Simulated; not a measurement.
# Sc2O4Cu2, a composed functional: a self-consistent calculation at fixed positions

Program: an electronic-structure code (development build), plane waves with its own PAW datasets. The cell matches entry 1531592 of the Crystallography Open Database, at 1.045 times its volume per atom.

## Input

Lengths are in Å, energies in eV and positions fractional. Keys for the starting density, mixing and convergence are left out.

```yaml
crystal:
  lattice:
    - [3.28403036, 0.0, 0.0]
    - [-1.64201518, 2.84405248, 0.0]
    - [0.0, 0.0, 11.53433854]
  atoms:
    - { symbol: Sc, position: [0.0, 0.0, 0.0] }
    - { symbol: Sc, position: [0.0, 0.0, 0.5] }
    - { symbol: O, position: [0.3333, 0.6667, 0.0894] }
    - { symbol: O, position: [0.6666, 0.3333, 0.5894] }
    - { symbol: O, position: [0.3333, 0.6667, 0.4106] }
    - { symbol: O, position: [0.6667, 0.3334, 0.9106] }
    - { symbol: Cu, position: [0.3333, 0.6667, 0.25] }
    - { symbol: Cu, position: [0.6666, 0.3333, 0.75] }
kpoints:
  mp_grid: { grid: [6, 6, 2], shift: [0.0, 0.0, 0.0] }
magnetization:
  spin_polarized: false
scf:
  occupations: { method: fermi_dirac }
  lower_state_search: "off"
hamiltonian:
  pseudopotentials: { kind: paw }
  xc: { exchange: rpw86, correlation: pbe }
basis:
  ecutwfc: 420
```

## Result

- Free energy: -19921.0486 eV per cell, -2490.1311 eV per atom (its zero depends on the PAW datasets)
- Energy extrapolated to zero smearing: -19921.0486 eV per cell
- Valence electrons: 84
- k-points at the start of the run: 40
- Spin: not polarised

Electrons near each atom are the smooth valence density's integral over a sphere (radii in Å: Sc 1.40, O 0.95, Cu 1.40). The spheres may overlap, only waves up to 11 Å⁻¹ are summed, and the values aren't ionic charges.

| Atom | Electrons |
|---|---|
| Sc 1 | 9.80 |
| Sc 2 | 9.80 |
| O 3 | 5.75 |
| O 4 | 5.75 |
| O 5 | 5.75 |
| O 6 | 5.75 |
| Cu 7 | 18.88 |
| Cu 8 | 18.88 |

Long-wave Fourier components of the smooth valence density, as its integral over the cell times exp(-iG·r), in electrons:

| h k l | d, Å | Re | Im |
|---|---|---|---|
| 0 0 2 | 5.767 | -7.10 | 0.00 |
| 0 0 4 | 2.884 | 29.9 | 0.00 |
| 1 0 0 | 2.844 | -10.9 | -0.01 |
| 1 -1 0 | 2.844 | -10.9 | -0.01 |
| 0 1 0 | 2.844 | -10.9 | 0.00 |
| 1 0 1 | 2.761 | -32.0 | -0.01 |
| 1 0 -1 | 2.761 | 32.0 | 0.01 |
| 1 -1 1 | 2.761 | 32.0 | 0.01 |
| 1 -1 -1 | 2.761 | -32.0 | -0.01 |
| 0 1 1 | 2.761 | 32.0 | 0.00 |
| 0 1 -1 | 2.761 | -32.0 | 0.00 |
| 1 0 2 | 2.551 | 20.8 | 0.01 |
| 1 0 -2 | 2.551 | 20.8 | 0.00 |
| 1 -1 2 | 2.551 | 20.8 | 0.00 |

This state isn't known to be the ground state.
